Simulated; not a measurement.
# Nb3N6, PBE: a self-consistent calculation at fixed positions

Program: an electronic-structure code (development build), plane waves with its own PAW datasets. The cell is disordered. It was generated, and needn't be a real material.

## Input

Lengths are in Å, energies in eV and positions fractional. Keys for the starting density, mixing and convergence are left out.

```yaml
crystal:
  lattice:
    - [4.64995, 0.36275, 0.068491]
    - [-0.35979, 4.412683, 0.326494]
    - [-0.107975, -0.547128, 4.968818]
  atoms:
    - { symbol: Nb, position: [0.075848, 0.096466, 0.928234] }
    - { symbol: Nb, position: [0.580184, 0.915025, 0.223624] }
    - { symbol: Nb, position: [0.571056, 0.353961, 0.672438] }
    - { symbol: "N", position: [0.003362, 0.664245, 0.334747] }
    - { symbol: "N", position: [0.066022, 0.500208, 0.64149] }
    - { symbol: "N", position: [0.803634, 0.810394, 0.626067] }
    - { symbol: "N", position: [0.302331, 0.481994, 0.17652] }
    - { symbol: "N", position: [0.123742, 0.228274, 0.384866] }
    - { symbol: "N", position: [0.408405, 0.850049, 0.654116] }
kpoints:
  mp_grid: { grid: [4, 4, 4], shift: [0.5, 0.0, 0.0] }
magnetization:
  spin_polarized: false
scf:
  occupations: { method: fermi_dirac }
  lower_state_search: "off"
hamiltonian:
  pseudopotentials: { kind: paw }
  xc: pbe
basis:
  ecutwfc: 420
```

## Result

- Free energy: -15947.5942 eV per cell, -1771.9549 eV per atom (its zero depends on the PAW datasets)
- Energy extrapolated to zero smearing: -15947.5064 eV per cell
- Valence electrons: 69
- k-points at the start of the run: 32
- Spin: not polarised

Electrons near each atom are the smooth valence density's integral over a sphere (radii in Å: Nb 1.40, N 1.02). The spheres may overlap, only waves up to 11 Å⁻¹ are summed, and the values aren't ionic charges.

| Atom | Electrons |
|---|---|
| Nb 1 | 11.37 |
| Nb 2 | 11.22 |
| Nb 3 | 11.23 |
| N 4 | 4.62 |
| N 5 | 4.73 |
| N 6 | 4.74 |
| N 7 | 4.66 |
| N 8 | 4.62 |
| N 9 | 4.69 |

Long-wave Fourier components of the smooth valence density, as its integral over the cell times exp(-iG·r), in electrons:

| h k l | d, Å | Re | Im |
|---|---|---|---|
| 0 0 1 | 4.997 | -5.58 | 2.88 |
| 1 0 0 | 4.664 | -1.11 | -2.63 |
| 0 1 0 | 4.437 | 4.36 | -1.87 |
| 1 0 -1 | 3.436 | 5.05 | -4.67 |
| 1 0 1 | 3.383 | 0.77 | -3.39 |
| 0 1 -1 | 3.375 | 1.58 | -0.20 |
| 0 1 1 | 3.263 | 13.5 | -6.83 |
| 1 -1 0 | 3.219 | 4.39 | 5.16 |
| 1 1 0 | 3.210 | -6.16 | 0.42 |
| 1 1 -1 | 2.745 | 1.67 | -14.6 |
| 1 -1 1 | 2.724 | 14.4 | 6.96 |
| 1 -1 -1 | 2.689 | -4.18 | 1.10 |
| 1 1 1 | 2.658 | 7.61 | 5.02 |
| 0 0 2 | 2.498 | -9.05 | -6.96 |

This state isn't known to be the ground state.
